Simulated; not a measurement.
# Cs2Er2Zn2Se6, r2SCAN: a self-consistent calculation at fixed positions

Program: an electronic-structure code (development build), plane waves with its own PAW datasets. The cell is a known structure type with other elements put in, at an estimated volume. It was generated, and needn't be a real material.

## Input

Lengths are in Å, energies in eV and positions fractional. Keys for the starting density, mixing and convergence are left out.

```yaml
crystal:
  lattice:
    - [4.24085, 0.0, 0.0]
    - [2.120425, -8.123984, 0.0]
    - [0.0, 0.0, -11.217769]
  atoms:
    - { symbol: Cs, position: [0.74476, 0.51048, 0.75] }
    - { symbol: Cs, position: [0.25524, 0.48952, 0.25] }
    - { symbol: Er, position: [0.0, 0.0, 0.0] }
    - { symbol: Er, position: [0.0, 0.0, 0.5] }
    - { symbol: Zn, position: [0.46023, 0.07954, 0.75] }
    - { symbol: Zn, position: [0.53977, 0.92046, 0.25] }
    - { symbol: Se, position: [0.37794, 0.24412, 0.94475] }
    - { symbol: Se, position: [0.62206, 0.75588, 0.44475] }
    - { symbol: Se, position: [0.62206, 0.75588, 0.05525] }
    - { symbol: Se, position: [0.37794, 0.24412, 0.55525] }
    - { symbol: Se, position: [0.05881, 0.88238, 0.75] }
    - { symbol: Se, position: [0.94119, 0.11762, 0.25] }
kpoints:
  mp_grid: { grid: [5, 3, 2], shift: [0.5, 0.0, 0.0] }
magnetization:
  spin_polarized: false
scf:
  occupations: { method: cold, width: 0.1047 }
hamiltonian:
  pseudopotentials: { kind: paw }
  xc: r2scan
basis:
  ecutwfc: 500
```

## Result

- Free energy: -75102.7745 eV per cell, -6258.5645 eV per atom (its zero depends on the PAW datasets)
- Energy extrapolated to zero smearing: -75102.7353 eV per cell
- Valence electrons: 182
- k-points at the start of the run: 16
- Spin: not polarised

Electrons near each atom are the smooth valence density's integral over a sphere (radii in Å: Cs 1.40, Er 1.40, Zn 1.40, Se 1.40). The spheres may overlap, only waves up to 11 Å⁻¹ are summed, and the values aren't ionic charges.

| Atom | Electrons |
|---|---|
| Cs 1 | 6.69 |
| Cs 2 | 6.69 |
| Er 3 | 19.78 |
| Er 4 | 19.78 |
| Zn 5 | 11.12 |
| Zn 6 | 11.12 |
| Se 7 | 15.04 |
| Se 8 | 15.04 |
| Se 9 | 15.04 |
| Se 10 | 15.04 |
| Se 11 | 15.07 |
| Se 12 | 15.07 |

Long-wave Fourier components of the smooth valence density, as its integral over the cell times exp(-iG·r), in electrons:

| h k l | d, Å | Re | Im |
|---|---|---|---|
| 0 1 0 | 8.124 | 70.1 | 0.00 |
| 0 1 1 | 6.580 | 9.81 | 0.00 |
| 0 1 -1 | 6.580 | -9.81 | 0.00 |
| 0 0 2 | 5.609 | 19.6 | 0.00 |
| 0 1 2 | 4.616 | 10.3 | 0.00 |
| 0 1 -2 | 4.616 | 10.3 | 0.00 |
| 1 0 0 | 4.103 | 1.83 | 0.00 |
| 1 1 0 | 4.103 | 1.83 | 0.00 |
| 0 2 0 | 4.062 | 4.66 | 0.00 |
| 1 0 1 | 3.854 | 16.7 | 0.00 |
| 1 0 -1 | 3.854 | -16.7 | 0.00 |
| 1 1 1 | 3.854 | -16.7 | 0.00 |
| 1 1 -1 | 3.854 | 16.7 | 0.00 |
| 0 2 1 | 3.819 | -6.73 | 0.00 |

This state isn't known to be the ground state.
